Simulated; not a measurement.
# Tb4Mn4Si4, r2SCAN: a self-consistent calculation at fixed positions

Program: an electronic-structure code (development build), plane waves with its own PAW datasets. The cell is a crystal's, with a point defect. It was generated, and needn't be a real material.

## Input

Lengths are in Å, energies in eV and positions fractional. Keys for the starting density, mixing and convergence are left out.

```yaml
crystal:
  lattice:
    - [6.986362, -0.020484, 0.026099]
    - [-0.011961, 3.950294, 0.161201]
    - [0.03019, 0.319328, 8.158789]
  atoms:
    - { symbol: Tb, position: [0.140974, 0.264114, 0.064011] }
    - { symbol: Mn, position: [0.352482, 0.765289, 0.551368] }
    - { symbol: Mn, position: [0.627927, 0.244182, 0.425975] }
    - { symbol: Mn, position: [0.85251, 0.752265, 0.932513] }
    - { symbol: Si, position: [0.27929, 0.251961, 0.389164] }
    - { symbol: Si, position: [0.212517, 0.725467, 0.882625] }
    - { symbol: Si, position: [0.752964, 0.263211, 0.112971] }
    - { symbol: Si, position: [0.738534, 0.748141, 0.618623] }
    - { symbol: Tb, position: [0.02275, 0.246026, 0.69061] }
    - { symbol: Tb, position: [0.464967, 0.748322, 0.183317] }
    - { symbol: Mn, position: [0.52777, 0.2249, 0.833877] }
    - { symbol: Tb, position: [0.952334, 0.755869, 0.302088] }
kpoints:
  mp_grid: { grid: [3, 5, 3], shift: [0.5, 0.0, 0.0] }
magnetization:
  spin_polarized: false
scf:
  occupations: { method: fermi_dirac, width: 0.012 }
  lower_state_search: standard
hamiltonian:
  pseudopotentials: { kind: paw }
  xc: r2scan
basis:
  ecutwfc: 500
```

## Result

- Free energy: -57972.7740 eV per cell, -4831.0645 eV per atom (its zero depends on the PAW datasets)
- Energy extrapolated to zero smearing: -57972.7685 eV per cell
- Valence electrons: 152
- k-points at the start of the run: 23
- Spin: not polarised

Electrons near each atom are the smooth valence density's integral over a sphere (radii in Å: Tb 1.40, Mn 1.40, Si 1.40). The spheres may overlap, only waves up to 11 Å⁻¹ are summed, and the values aren't ionic charges.

| Atom | Electrons |
|---|---|
| Tb 1 | 17.37 |
| Mn 2 | 14.36 |
| Mn 3 | 14.40 |
| Mn 4 | 14.49 |
| Si 5 | 3.65 |
| Si 6 | 3.69 |
| Si 7 | 3.53 |
| Si 8 | 3.27 |
| Tb 9 | 16.89 |
| Tb 10 | 16.94 |
| Mn 11 | 13.92 |
| Tb 12 | 16.92 |

Long-wave Fourier components of the smooth valence density, as the integral over the cell of the density times exp(-iG·r), in electrons:

| h k l | d, Å | Re | Im |
|---|---|---|---|
| 0 0 1 | 8.139 | 5.16 | -6.68 |
| 1 0 0 | 6.986 | 3.91 | -1.74 |
| 1 0 1 | 5.322 | 9.82 | 3.82 |
| 1 0 -1 | 5.281 | 9.98 | -5.54 |
| 0 0 2 | 4.069 | -0.91 | 0.56 |
| 0 1 0 | 3.941 | 2.59 | 0.10 |
| 0 1 1 | 3.664 | 21.3 | 0.20 |
| 1 0 2 | 3.528 | -32.3 | -8.65 |
| 1 0 -2 | 3.505 | 21.9 | 0.22 |
| 2 0 0 | 3.493 | 29.9 | 2.77 |
| 1 -1 0 | 3.442 | 0.18 | 2.61 |
| 0 1 -1 | 3.441 | -25.0 | -3.95 |
| 1 1 0 | 3.423 | -5.12 | -0.59 |
| 1 -1 -1 | 3.248 | 24.9 | 4.00 |

This state isn't known to be the ground state. Spin polarisation was switched off, and a magnetic state may lie much lower.
